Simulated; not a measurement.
# InPt3, a composed functional: a self-consistent calculation at fixed positions

Program: an electronic-structure code (development build), plane waves with its own PAW datasets. The cell is a known structure type with other elements put in, at an estimated volume. It was generated, and needn't be a real material.

## Input

Lengths are in Å, energies in eV and positions fractional. Keys for the starting density, mixing and convergence are left out.

```yaml
crystal:
  lattice:
    - [4.109578, 0.0, 0.0]
    - [0.0, 4.109578, 0.0]
    - [0.0, 0.0, 4.109578]
  atoms:
    - { symbol: In, position: [0.0, 0.0, 0.0] }
    - { symbol: Pt, position: [0.0, 0.5, 0.5] }
    - { symbol: Pt, position: [0.5, 0.0, 0.5] }
    - { symbol: Pt, position: [0.5, 0.5, 0.0] }
kpoints:
  mp_grid: { grid: [5, 5, 5], shift: [0.0, 0.0, 0.0] }
magnetization:
  spin_polarized: false
scf:
  occupations: { method: fermi_dirac }
  lower_state_search: "off"
hamiltonian:
  pseudopotentials: { kind: paw }
  xc: { exchange: r2scan, correlation: pbe }
basis:
  ecutwfc: 500
```

## Result

- Free energy: -43217.8870 eV per cell, -10804.4717 eV per atom (its zero depends on the PAW datasets)
- Energy extrapolated to zero smearing: -43217.8408 eV per cell
- Valence electrons: 67
- k-points at the start of the run: 10
- Spin: not polarised

Electrons near each atom are the smooth valence density's integral over a sphere (radii in Å: In 1.40, Pt 1.40). The spheres may overlap, only waves up to 11 Å⁻¹ are summed, and the values aren't ionic charges.

| Atom | Electrons |
|---|---|
| In 1 | 11.48 |
| Pt 2 | 16.94 |
| Pt 3 | 16.94 |
| Pt 4 | 16.94 |

Long-wave Fourier components of the smooth valence density, as its integral over the cell times exp(-iG·r), in electrons:

| h k l | d, Å | Re | Im |
|---|---|---|---|
| 0 0 1 | 4.110 | -4.22 | 0.00 |
| 0 1 0 | 4.110 | -4.22 | 0.00 |
| 1 0 0 | 4.110 | -4.22 | 0.00 |
| 0 1 1 | 2.906 | -3.25 | 0.00 |
| 0 1 -1 | 2.906 | -3.25 | 0.00 |
| 1 0 1 | 2.906 | -3.25 | 0.00 |
| 1 0 -1 | 2.906 | -3.25 | 0.00 |
| 1 1 0 | 2.906 | -3.25 | 0.00 |
| 1 -1 0 | 2.906 | -3.25 | 0.00 |
| 1 1 1 | 2.373 | 30.9 | 0.00 |
| 1 1 -1 | 2.373 | 30.9 | 0.00 |
| 1 -1 1 | 2.373 | 30.9 | 0.00 |
| 1 -1 -1 | 2.373 | 30.9 | 0.00 |
| 0 0 2 | 2.055 | 25.1 | 0.00 |

This state isn't known to be the ground state.
